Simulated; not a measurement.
# Ga2Mo6, r2SCAN: a self-consistent calculation at fixed positions

Program: an electronic-structure code (development build), plane waves with its own PAW datasets. The cell matches entry 4003988 of the Crystallography Open Database, at 1.038 times its volume per atom.

## Input

Lengths are in Å, energies in eV and positions fractional. Keys for the starting density, mixing and convergence are left out.

```yaml
crystal:
  lattice:
    - [5.00155041, 0.0, 0.0]
    - [0.0, 5.00155041, 0.0]
    - [0.0, 0.0, 5.00155041]
  atoms:
    - { symbol: Ga, position: [0.0, 0.0, 0.0] }
    - { symbol: Ga, position: [0.5, 0.5, 0.5] }
    - { symbol: Mo, position: [0.25, 0.0, 0.5] }
    - { symbol: Mo, position: [0.5, 0.75, 0.0] }
    - { symbol: Mo, position: [0.75, 0.0, 0.5] }
    - { symbol: Mo, position: [0.5, 0.25, 0.0] }
    - { symbol: Mo, position: [0.0, 0.5, 0.75] }
    - { symbol: Mo, position: [0.0, 0.5, 0.25] }
kpoints:
  mp_grid: { grid: [4, 4, 4], shift: [0.5, 0.5, 0.5] }
magnetization:
  spin_polarized: false
scf:
  occupations: { method: fermi_dirac }
  lower_state_search: "off"
hamiltonian:
  pseudopotentials: { kind: paw }
  xc: r2scan
basis:
  ecutwfc: 500
```

## Result

- Free energy: -37387.6903 eV per cell, -4673.4613 eV per atom (its zero depends on the PAW datasets)
- Energy extrapolated to zero smearing: -37387.6454 eV per cell
- Valence electrons: 110
- k-points at the start of the run: 4
- Spin: not polarised

Electrons near each atom are the smooth valence density's integral over a sphere (radii in Å: Ga 1.40, Mo 1.40). The spheres may overlap, only waves up to 11 Å⁻¹ are summed, and the values aren't ionic charges.

| Atom | Electrons |
|---|---|
| Ga 1 | 12.51 |
| Ga 2 | 12.51 |
| Mo 3 | 12.74 |
| Mo 4 | 12.74 |
| Mo 5 | 12.74 |
| Mo 6 | 12.74 |
| Mo 7 | 12.74 |
| Mo 8 | 12.74 |

Long-wave Fourier components of the smooth valence density, as its integral over the cell times exp(-iG·r), in electrons:

| h k l | d, Å | Re | Im |
|---|---|---|---|
| 0 1 1 | 3.537 | 1.81 | 0.00 |
| 0 1 -1 | 3.537 | 1.81 | 0.00 |
| 1 0 1 | 3.537 | 1.81 | 0.00 |
| 1 0 -1 | 3.537 | 1.81 | 0.00 |
| 1 1 0 | 3.537 | 1.81 | 0.00 |
| 1 -1 0 | 3.537 | 1.81 | 0.00 |
| 0 0 2 | 2.501 | 28.7 | 0.00 |
| 0 2 0 | 2.501 | 28.7 | 0.00 |
| 2 0 0 | 2.501 | 28.7 | 0.00 |
| 0 1 2 | 2.237 | 20.8 | 0.00 |
| 0 1 -2 | 2.237 | 20.8 | 0.00 |
| 0 2 1 | 2.237 | -20.8 | 0.00 |
| 0 2 -1 | 2.237 | -20.8 | 0.00 |
| 1 0 2 | 2.237 | -20.8 | 0.00 |

This state isn't known to be the ground state.
